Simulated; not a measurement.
# Br2F7O4PB2, a composed functional: a self-consistent calculation at fixed positions

Program: an electronic-structure code (development build), plane waves with its own PAW datasets. The cell is a crystal's, with a point defect. It was generated, and needn't be a real material.

## Input

Lengths are in Å, energies in eV and positions fractional. Keys for the starting density, mixing and convergence are left out.

```yaml
crystal:
  lattice:
    - [3.041152, 4.667892, -0.018665]
    - [2.853809, -4.54824, -0.071543]
    - [1.574953, -0.028999, -10.006895]
  atoms:
    - { symbol: Br, position: [0.924275, 0.071859, 0.750001] }
    - { symbol: Br, position: [0.068884, 0.92758, 0.251662] }
    - { symbol: F, position: [0.320542, 0.212784, 0.935433] }
    - { symbol: F, position: [0.209929, 0.321431, 0.43588] }
    - { symbol: O, position: [0.728241, 0.128153, 0.677089] }
    - { symbol: O, position: [0.122924, 0.72787, 0.17421] }
    - { symbol: F, position: [0.579789, 0.690281, 0.94289] }
    - { symbol: F, position: [0.692104, 0.577757, 0.441731] }
    - { symbol: F, position: [0.523163, 0.376969, 0.130588] }
    - { symbol: F, position: [0.37727, 0.518278, 0.630842] }
    - { symbol: P, position: [0.806978, 0.405794, 0.929891] }
    - { symbol: F, position: [0.402575, 0.798997, 0.433485] }
    - { symbol: B, position: [0.555177, 0.417007, 0.983501] }
    - { symbol: B, position: [0.419143, 0.55756, 0.484387] }
    - { symbol: O, position: [0.038412, 0.888284, 0.702443] }
    - { symbol: O, position: [0.887366, 0.040833, 0.200038] }
kpoints:
  mp_grid: { grid: [4, 4, 2], shift: [0.5, 0.5, 0.0] }
magnetization:
  spin_polarized: false
scf:
  occupations: { method: fermi_dirac, width: 0.1136 }
  lower_state_search: "off"
hamiltonian:
  pseudopotentials: { kind: paw }
  xc: { exchange: r2scan, correlation: pbesol }
total_charge: 2
basis:
  ecutwfc: 500
```

## Result

- Free energy: -14612.9267 eV per cell, -913.3079 eV per atom (its zero depends on the PAW datasets)
- Energy extrapolated to zero smearing: -14612.8026 eV per cell
- Valence electrons: 96
- k-points at the start of the run: 16
- Spin: not polarised

Electrons near each atom are the smooth valence density's integral over a sphere (radii in Å: Br 1.40, F 0.96, O 0.95, P 1.39, B 1.15). The spheres may overlap, only waves up to 11 Å⁻¹ are summed, and the values aren't ionic charges.

| Atom | Electrons |
|---|---|
| Br 1 | 8.83 |
| Br 2 | 8.58 |
| F 3 | 6.75 |
| F 4 | 6.75 |
| O 5 | 5.81 |
| O 6 | 5.82 |
| F 7 | 6.77 |
| F 8 | 6.73 |
| F 9 | 6.73 |
| F 10 | 6.77 |
| P 11 | 4.33 |
| F 12 | 6.80 |
| B 13 | 5.35 |
| B 14 | 5.05 |
| O 15 | 5.84 |
| O 16 | 5.84 |

Long-wave Fourier components of the smooth valence density, as its integral over the cell times exp(-iG·r), in electrons:

| h k l | d, Å | Re | Im |
|---|---|---|---|
| 0 0 1 | 9.981 | -2.46 | -0.98 |
| 1 0 0 | 5.007 | -7.44 | -3.72 |
| 0 0 2 | 4.990 | 3.68 | -1.67 |
| 0 1 0 | 4.821 | -4.24 | 0.85 |
| 1 0 1 | 4.751 | -6.13 | 4.02 |
| 0 1 1 | 4.617 | 8.58 | -4.44 |
| 1 -1 0 | 4.605 | 25.0 | 2.05 |
| 1 0 -1 | 4.243 | 3.54 | 7.74 |
| 1 -1 -1 | 4.201 | 10.8 | -15.1 |
| 1 -1 1 | 4.162 | -5.12 | -12.6 |
| 0 1 -1 | 4.109 | -2.66 | -9.27 |
| 1 0 2 | 3.813 | -23.5 | -11.1 |
| 0 1 2 | 3.757 | -24.7 | -4.02 |
| 1 -1 -2 | 3.405 | 7.99 | -2.54 |

This state isn't known to be the ground state.
